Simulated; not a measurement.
# OsMg2Li2Si2, r2SCAN: a self-consistent calculation at fixed positions

Program: an electronic-structure code (development build), plane waves with its own PAW datasets. The cell is a known structure type with other elements put in, at an estimated volume. It was generated, and needn't be a real material.

## Input

Lengths are in Å, energies in eV and positions fractional. Keys for the starting density, mixing and convergence are left out.

```yaml
crystal:
  lattice:
    - [2.136181, 3.69997, 0.0]
    - [-2.136181, 3.69997, 0.0]
    - [-2.136181, 1.23332, 8.104237]
  atoms:
    - { symbol: Os, position: [0.0, 0.0, 0.0] }
    - { symbol: Mg, position: [0.86439, 0.27122, 0.59317] }
    - { symbol: Mg, position: [0.13561, 0.72878, 0.40683] }
    - { symbol: Li, position: [0.42941, 0.14118, 0.28823] }
    - { symbol: Li, position: [0.57059, 0.85882, 0.71177] }
    - { symbol: Si, position: [0.7579, 0.4842, 0.2737] }
    - { symbol: Si, position: [0.2421, 0.5158, 0.7263] }
kpoints:
  mp_grid: { grid: [5, 5, 3], shift: [0.0, 0.0, 0.0] }
magnetization:
  spin_polarized: false
scf:
  occupations: { method: fermi_dirac }
  lower_state_search: "off"
hamiltonian:
  pseudopotentials: { kind: paw }
  xc: r2scan
basis:
  ecutwfc: 500
```

## Result

- Free energy: -16933.0452 eV per cell, -2419.0065 eV per atom (its zero depends on the PAW datasets)
- Energy extrapolated to zero smearing: -16932.9574 eV per cell
- Valence electrons: 50
- k-points at the start of the run: 24
- Spin: not polarised

Electrons near each atom are the smooth valence density's integral over a sphere (radii in Å: Os 1.40, Mg 1.40, Li 1.40, Si 1.40). The spheres may overlap, only waves up to 11 Å⁻¹ are summed, and the values aren't ionic charges.

| Atom | Electrons |
|---|---|
| Os 1 | 14.14 |
| Mg 2 | 9.16 |
| Mg 3 | 9.16 |
| Li 4 | 3.02 |
| Li 5 | 3.02 |
| Si 6 | 3.24 |
| Si 7 | 3.24 |

Long-wave Fourier components of the smooth valence density, as its integral over the cell times exp(-iG·r), in electrons:

| h k l | d, Å | Re | Im |
|---|---|---|---|
| 0 0 1 | 8.104 | -3.14 | 0.00 |
| 0 0 2 | 4.052 | 10.0 | 0.00 |
| 1 1 0 | 3.658 | 17.3 | 0.00 |
| 0 1 1 | 3.658 | 17.3 | 0.00 |
| 1 0 0 | 3.658 | 17.3 | 0.00 |
| 0 1 0 | 3.540 | 7.82 | 0.00 |
| 1 0 -1 | 3.540 | 7.81 | 0.00 |
| 1 1 1 | 3.540 | 7.81 | 0.00 |
| 0 1 2 | 3.160 | -2.91 | 0.00 |
| 1 1 -1 | 3.160 | -2.90 | 0.00 |
| 1 0 1 | 3.160 | -2.90 | 0.00 |
| 0 1 -1 | 2.945 | 5.55 | 0.00 |
| 1 0 -2 | 2.945 | 5.55 | 0.00 |
| 1 1 2 | 2.945 | 5.55 | 0.00 |

This state isn't known to be the ground state.
